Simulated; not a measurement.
# Pt4As8, r2SCAN: a self-consistent calculation at fixed positions

Program: an electronic-structure code (development build), plane waves with its own PAW datasets. The cell is a slab in vacuum. It was generated, and needn't be a real material.

## Input

Lengths are in Å, energies in eV and positions fractional. Keys for the starting density, mixing and convergence are left out.

```yaml
crystal:
  lattice:
    - [5.916885, 0.0, 0.0]
    - [0.31612, 6.022837, 0.0]
    - [0.0, 0.0, 22.58290946]
  atoms:
    - { symbol: Pt, position: [0.002639, 0.959253, 0.62360917] }
    - { symbol: Pt, position: [0.510454, 0.483379, 0.62093276] }
    - { symbol: Pt, position: [0.009206, 0.487536, 0.48309879] }
    - { symbol: Pt, position: [0.525652, 0.996735, 0.48633244] }
    - { symbol: As, position: [0.390465, 0.377308, 0.44868765] }
    - { symbol: As, position: [0.91083, 0.111992, 0.50852198] }
    - { symbol: As, position: [0.642889, 0.871645, 0.37639083] }
    - { symbol: As, position: [0.13771, 0.584519, 0.58504822] }
    - { symbol: As, position: [0.645742, 0.59398, 0.51775218] }
    - { symbol: As, position: [0.122025, 0.877789, 0.44940342] }
    - { symbol: As, position: [0.40461, 0.087615, 0.58435853] }
    - { symbol: As, position: [0.885151, 0.367812, 0.37794795] }
kpoints:
  mp_grid: { grid: [3, 3, 1], shift: [0.0, 0.5, 0.0] }
magnetization:
  spin_polarized: false
scf:
  occupations: { method: methfessel_paxton, width: 0.091 }
  lower_state_search: "off"
hamiltonian:
  pseudopotentials: { kind: paw }
  xc: r2scan
efield:
  axis: 3
  dipole_correction: true
basis:
  ecutwfc: 500
```

## Result

- Free energy: -89058.5575 eV per cell, -7421.5465 eV per atom (its zero depends on the PAW datasets)
- Energy extrapolated to zero smearing: -89058.5580 eV per cell
- Valence electrons: 192
- k-points at the start of the run: 5
- Spin: not polarised

Electrons near each atom are the smooth valence density's integral over a sphere (radii in Å: Pt 1.40, As 1.40). The spheres may overlap, only waves up to 11 Å⁻¹ are summed, and the values aren't ionic charges.

| Atom | Electrons |
|---|---|
| Pt 1 | 16.74 |
| Pt 2 | 16.87 |
| Pt 3 | 17.33 |
| Pt 4 | 17.18 |
| As 5 | 14.01 |
| As 6 | 14.27 |
| As 7 | 13.56 |
| As 8 | 14.04 |
| As 9 | 14.18 |
| As 10 | 14.07 |
| As 11 | 13.90 |
| As 12 | 13.60 |

Long-wave Fourier components of the smooth valence density, as its integral over the cell times exp(-iG·r), in electrons:

| h k l | d, Å | Re | Im |
|---|---|---|---|
| 0 0 1 | 22.583 | -166 | 8.78 |
| 0 0 2 | 11.291 | 102 | -11.8 |
| 0 0 3 | 7.528 | -32.7 | 6.55 |
| 0 1 0 | 6.023 | -1.10 | -0.19 |
| 1 0 0 | 5.909 | 2.00 | 3.85 |
| 0 1 1 | 5.819 | -1.01 | 0.14 |
| 0 1 -1 | 5.819 | 3.33 | 1.63 |
| 1 0 1 | 5.716 | 13.0 | -3.86 |
| 1 0 -1 | 5.716 | -16.4 | 0.91 |
| 0 0 4 | 5.646 | -10.2 | 5.23 |
| 0 1 2 | 5.314 | 2.19 | -1.06 |
| 0 1 -2 | 5.314 | -4.40 | -3.88 |
| 1 0 2 | 5.235 | -18.5 | 1.14 |
| 1 0 -2 | 5.235 | 21.0 | -7.32 |

This state isn't known to be the ground state.
